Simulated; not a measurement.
# Cs2La2Zn2Ru6, PBE: a self-consistent calculation at fixed positions

Program: an electronic-structure code (development build), plane waves with its own PAW datasets. The cell is a known structure type with other elements put in, at an estimated volume. It was generated, and needn't be a real material.

## Input

Lengths are in Å, energies in eV and positions fractional. Keys for the starting density, mixing and convergence are left out.

```yaml
crystal:
  lattice:
    - [4.00092, 0.0, 0.0]
    - [2.00046, -7.202035, 0.0]
    - [0.0, 0.0, -10.493876]
  atoms:
    - { symbol: Cs, position: [0.74568, 0.50864, 0.75] }
    - { symbol: Cs, position: [0.25432, 0.49136, 0.25] }
    - { symbol: La, position: [0.0, 0.0, 0.5] }
    - { symbol: La, position: [0.0, 0.0, 0.0] }
    - { symbol: Zn, position: [0.46032, 0.07936, 0.75] }
    - { symbol: Zn, position: [0.53968, 0.92064, 0.25] }
    - { symbol: Ru, position: [0.0644, 0.8712, 0.75] }
    - { symbol: Ru, position: [0.9356, 0.1288, 0.25] }
    - { symbol: Ru, position: [0.37156, 0.25688, 0.55545] }
    - { symbol: Ru, position: [0.62844, 0.74312, 0.05545] }
    - { symbol: Ru, position: [0.62844, 0.74312, 0.44455] }
    - { symbol: Ru, position: [0.37156, 0.25688, 0.94455] }
kpoints:
  mp_grid: { grid: [5, 3, 2], shift: [0.5, 0.5, 0.5] }
magnetization:
  spin_polarized: false
scf:
  occupations: { method: cold, width: 0.0128 }
  lower_state_search: "off"
hamiltonian:
  pseudopotentials: { kind: paw }
  xc: pbe
basis:
  ecutwfc: 420
```

## Result

- Free energy: -65735.5825 eV per cell, -5477.9652 eV per atom (its zero depends on the PAW datasets)
- Energy extrapolated to zero smearing: -65735.5820 eV per cell
- Valence electrons: 160
- k-points at the start of the run: 8
- Spin: not polarised

Electrons near each atom are the smooth valence density's integral over a sphere (radii in Å: Cs 1.40, La 1.40, Zn 1.40, Ru 1.40). The spheres may overlap, only waves up to 11 Å⁻¹ are summed, and the values aren't ionic charges.

| Atom | Electrons |
|---|---|
| Cs 1 | 6.71 |
| Cs 2 | 6.71 |
| La 3 | 8.57 |
| La 4 | 8.57 |
| Zn 5 | 11.66 |
| Zn 6 | 11.66 |
| Ru 7 | 15.04 |
| Ru 8 | 15.04 |
| Ru 9 | 14.98 |
| Ru 10 | 14.98 |
| Ru 11 | 14.98 |
| Ru 12 | 14.98 |

Long-wave Fourier components of the smooth valence density, as its integral over the cell times exp(-iG·r), in electrons:

| h k l | d, Å | Re | Im |
|---|---|---|---|
| 0 1 0 | 7.202 | 41.0 | 0.00 |
| 0 1 1 | 5.938 | 8.52 | 0.00 |
| 0 1 -1 | 5.938 | -8.52 | 0.00 |
| 0 0 2 | 5.247 | -3.37 | 0.00 |
| 0 1 2 | 4.241 | -13.1 | 0.00 |
| 0 1 -2 | 4.241 | -13.1 | 0.00 |
| 1 0 0 | 3.855 | -17.9 | 0.00 |
| 1 1 0 | 3.855 | -17.9 | 0.00 |
| 1 0 1 | 3.619 | 16.3 | 0.00 |
| 1 0 -1 | 3.619 | -16.3 | 0.00 |
| 1 1 1 | 3.619 | -16.3 | 0.00 |
| 1 1 -1 | 3.619 | 16.3 | 0.00 |
| 0 2 0 | 3.601 | -16.9 | 0.00 |
| 0 2 1 | 3.406 | -6.77 | 0.00 |

This state isn't known to be the ground state.
